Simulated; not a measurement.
# Ca2Ti2N4, RPBE: a self-consistent calculation at fixed positions

Program: an electronic-structure code (development build), plane waves with its own PAW datasets. The cell matches entry 4002732 of the Crystallography Open Database, at 0.973 times its volume per atom.

## Input

Lengths are in Å, energies in eV and positions fractional. Keys for the starting density, mixing and convergence are left out.

```yaml
crystal:
  lattice:
    - [3.90033053, 0.0, 0.0]
    - [0.0, 3.579902, 0.0]
    - [0.0, 0.0, 7.47280144]
  atoms:
    - { symbol: Ca, position: [0.25, 0.75, 0.849] }
    - { symbol: Ca, position: [0.75, 0.25, 0.151] }
    - { symbol: Ti, position: [0.25, 0.75, 0.414] }
    - { symbol: Ti, position: [0.75, 0.25, 0.586] }
    - { symbol: "N", position: [0.25, 0.25, 0.5255] }
    - { symbol: "N", position: [0.75, 0.75, 0.4745] }
    - { symbol: "N", position: [0.25, 0.75, 0.1632] }
    - { symbol: "N", position: [0.75, 0.25, 0.8368] }
kpoints:
  mp_grid: { grid: [5, 5, 3], shift: [0.0, 0.0, 0.0] }
magnetization:
  spin_polarized: false
scf:
  occupations: { method: fermi_dirac }
  lower_state_search: "off"
hamiltonian:
  pseudopotentials: { kind: paw }
  xc: rpbe
basis:
  ecutwfc: 420
```

## Result

- Free energy: -10203.1609 eV per cell, -1275.3951 eV per atom (its zero depends on the PAW datasets)
- Energy extrapolated to zero smearing: -10203.1583 eV per cell
- Valence electrons: 64
- k-points at the start of the run: 18
- Spin: not polarised

Electrons near each atom are the smooth valence density's integral over a sphere (radii in Å: Ca 1.40, Ti 1.40, N 1.02). The spheres may overlap, only waves up to 11 Å⁻¹ are summed, and the values aren't ionic charges.

| Atom | Electrons |
|---|---|
| Ca 1 | 8.54 |
| Ca 2 | 8.54 |
| Ti 3 | 12.15 |
| Ti 4 | 12.15 |
| N 5 | 5.09 |
| N 6 | 5.09 |
| N 7 | 4.85 |
| N 8 | 4.85 |

Long-wave Fourier components of the smooth valence density, as its integral over the cell times exp(-iG·r), in electrons:

| h k l | d, Å | Re | Im |
|---|---|---|---|
| 0 0 1 | 7.473 | -12.7 | 0.00 |
| 0 0 2 | 3.736 | 7.52 | 0.00 |
| 1 0 1 | 3.458 | -3.58 | 0.00 |
| 1 0 -1 | 3.458 | 3.58 | 0.00 |
| 0 1 1 | 3.229 | 5.82 | 0.00 |
| 0 1 -1 | 3.229 | -5.82 | 0.00 |
| 1 0 2 | 2.698 | 13.8 | 0.00 |
| 1 0 -2 | 2.698 | -13.8 | 0.00 |
| 1 1 0 | 2.637 | 23.1 | 0.00 |
| 1 -1 0 | 2.637 | -23.1 | 0.00 |
| 0 1 2 | 2.585 | -17.2 | 0.00 |
| 0 1 -2 | 2.585 | 17.2 | 0.00 |
| 0 0 3 | 2.491 | -19.7 | 0.00 |
| 1 1 1 | 2.487 | 3.74 | 0.00 |

This state isn't known to be the ground state.
